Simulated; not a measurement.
# S8LiFeCr4, r2SCAN: a self-consistent calculation at fixed positions

Program: an electronic-structure code (development build), plane waves with its own PAW datasets. The cell is a slab in vacuum. It was generated, and needn't be a real material.

## Input

Lengths are in Å, energies in eV and positions fractional. Keys for the starting density, mixing and convergence are left out.

```yaml
crystal:
  lattice:
    - [7.017551, 0.0, 0.0]
    - [3.843128, -6.193663, 0.0]
    - [0.0, 0.0, 21.42908667]
  atoms:
    - { symbol: S, position: [0.660022, 0.650872, 0.39825952] }
    - { symbol: S, position: [0.657512, 0.200146, 0.3971746] }
    - { symbol: S, position: [0.854699, 0.83639, 0.54175664] }
    - { symbol: S, position: [0.202429, 0.649756, 0.39665713] }
    - { symbol: S, position: [0.368835, 0.335245, 0.53644302] }
    - { symbol: S, position: [0.373555, 0.806184, 0.53795426] }
    - { symbol: S, position: [0.171913, 0.169357, 0.39697834] }
    - { symbol: S, position: [0.839294, 0.337333, 0.53754044] }
    - { symbol: Li, position: [0.844678, 0.84462, 0.43470364] }
    - { symbol: Fe, position: [0.191476, 0.166333, 0.50220329] }
    - { symbol: Cr, position: [0.703513, 0.662216, 0.60334287] }
    - { symbol: Cr, position: [0.708617, 0.151796, 0.60185147] }
    - { symbol: Cr, position: [0.518966, 0.495746, 0.46750489] }
    - { symbol: Cr, position: [0.205812, 0.651183, 0.60022923] }
kpoints:
  mp_grid: { grid: [3, 3, 1], shift: [0.5, 0.0, 0.0] }
magnetization:
  spin_polarized: false
scf:
  occupations: { method: fermi_dirac }
  lower_state_search: "off"
hamiltonian:
  pseudopotentials: { kind: paw }
  xc: r2scan
efield:
  axis: 3
  dipole_correction: true
  amplitude: -0.066
basis:
  ecutwfc: 500
```

## Result

- Free energy: -25457.6876 eV per cell, -1818.4063 eV per atom (its zero depends on the PAW datasets)
- Energy extrapolated to zero smearing: -25457.1674 eV per cell
- Valence electrons: 123
- k-points at the start of the run: 5
- Spin: not polarised

Electrons near each atom are the smooth valence density's integral over a sphere (radii in Å: S 1.32, Li 1.40, Fe 1.40, Cr 1.40). The spheres may overlap, only waves up to 11 Å⁻¹ are summed, and the values aren't ionic charges.

| Atom | Electrons |
|---|---|
| S 1 | 5.01 |
| S 2 | 5.03 |
| S 3 | 5.34 |
| S 4 | 5.03 |
| S 5 | 5.40 |
| S 6 | 5.37 |
| S 7 | 4.93 |
| S 8 | 5.42 |
| Li 9 | 3.07 |
| Fe 10 | 15.69 |
| Cr 11 | 12.95 |
| Cr 12 | 13.01 |
| Cr 13 | 13.33 |
| Cr 14 | 13.00 |

Long-wave Fourier components of the smooth valence density, as its integral over the cell times exp(-iG·r), in electrons:

| h k l | d, Å | Re | Im |
|---|---|---|---|
| 0 0 1 | 21.429 | -107 | 12.3 |
| 0 0 2 | 10.714 | 67.5 | -20.3 |
| 0 0 3 | 7.143 | -21.4 | 21.3 |
| 1 1 0 | 6.245 | 12.5 | -0.51 |
| 0 1 0 | 6.194 | -13.1 | -0.77 |
| 1 1 1 | 5.996 | -16.1 | 3.75 |
| 1 1 -1 | 5.996 | -4.83 | 1.12 |
| 1 0 0 | 5.963 | -11.8 | 2.12 |
| 0 1 1 | 5.950 | 4.92 | 2.06 |
| 0 1 -1 | 5.950 | 17.3 | 3.67 |
| 1 0 1 | 5.745 | 3.75 | 1.09 |
| 1 0 -1 | 5.745 | 17.1 | -0.23 |
| 1 1 2 | 5.396 | 14.0 | -8.80 |
| 1 1 -2 | 5.396 | -3.63 | -5.86 |

This state isn't known to be the ground state.
